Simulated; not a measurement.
# Ca3NiP, a composed functional: a self-consistent calculation at fixed positions

Program: an electronic-structure code (development build), plane waves with its own PAW datasets. The cell is a known structure type with other elements put in, at an estimated volume. It was generated, and needn't be a real material.

## Input

Lengths are in Å, energies in eV and positions fractional. Keys for the starting density, mixing and convergence are left out.

```yaml
crystal:
  lattice:
    - [4.819773, 0.0, 0.0]
    - [0.0, 4.819773, 0.0]
    - [0.0, 0.0, 4.819773]
  atoms:
    - { symbol: Ca, position: [0.0, 0.5, 0.5] }
    - { symbol: Ca, position: [0.5, 0.0, 0.5] }
    - { symbol: Ca, position: [0.5, 0.5, 0.0] }
    - { symbol: Ni, position: [0.5, 0.5, 0.5], spin: 1.4 }
    - { symbol: P, position: [0.0, 0.0, 0.0] }
  symmetry: { detect: false, time_reversal: true }
kpoints:
  mp_grid: { grid: [2, 2, 2], shift: [0, 0, 0] }
magnetization:
  spin_polarized: true
scf:
  occupations: { method: fermi_dirac, width: 0.0483 }
hamiltonian:
  pseudopotentials: { kind: paw }
  xc:
    exchange: pbe
    correlation: pbe
    exx: { coeff: 0.322, omega: 0.191 }
basis:
  ecutwfc: 420
```

## Result

The hybrid ran on the mesh above. Its free energy and density were then corrected to a 4×4×4 mesh, by adding the change that a PBE run showed between the two meshes.

- Free energy: -12046.9800 eV per cell, -2409.3960 eV per atom (its zero depends on the PAW datasets)
- Valence electrons: 53
- k-points at the start of the run: 8
- Spin: collinear
- Total spin moment of the cell: about -0.2 μB

Electrons near each atom are the smooth valence density's integral over a sphere (radii in Å: Ca 1.40, Ni 1.38, P 1.39). The spheres may overlap, only waves up to 11 Å⁻¹ are summed, and the values aren't ionic charges. The spin moments are the program's own, from other spheres that don't overlap.

| Atom | Electrons | Spin moment, μB |
|---|---|---|
| Ca 1 | 8.66 | -0.01 |
| Ca 2 | 8.68 | -0.02 |
| Ca 3 | 8.68 | -0.02 |
| Ni 4 | 18.20 | 0.01 |
| P 5 | 4.20 | -0.01 |

Long-wave Fourier components of the smooth valence density, as its integral over the cell times exp(-iG·r), in electrons:

| h k l | d, Å | Re | Im |
|---|---|---|---|
| 0 0 1 | 4.820 | -20.3 | 0.00 |
| 0 1 0 | 4.820 | -20.3 | 0.00 |
| 1 0 0 | 4.820 | -20.3 | 0.00 |
| 0 1 1 | 3.408 | 10.8 | 0.00 |
| 0 1 -1 | 3.408 | 10.8 | 0.00 |
| 1 0 1 | 3.408 | 10.8 | 0.00 |
| 1 0 -1 | 3.408 | 10.8 | 0.00 |
| 1 1 0 | 3.408 | 10.8 | 0.00 |
| 1 -1 0 | 3.408 | 10.8 | 0.00 |
| 1 1 1 | 2.783 | 3.93 | 0.00 |
| 1 1 -1 | 2.783 | 3.93 | 0.00 |
| 1 -1 1 | 2.783 | 3.93 | 0.00 |
| 1 -1 -1 | 2.783 | 3.93 | 0.00 |
| 0 0 2 | 2.410 | 26.6 | 0.00 |

This state isn't known to be the ground state.
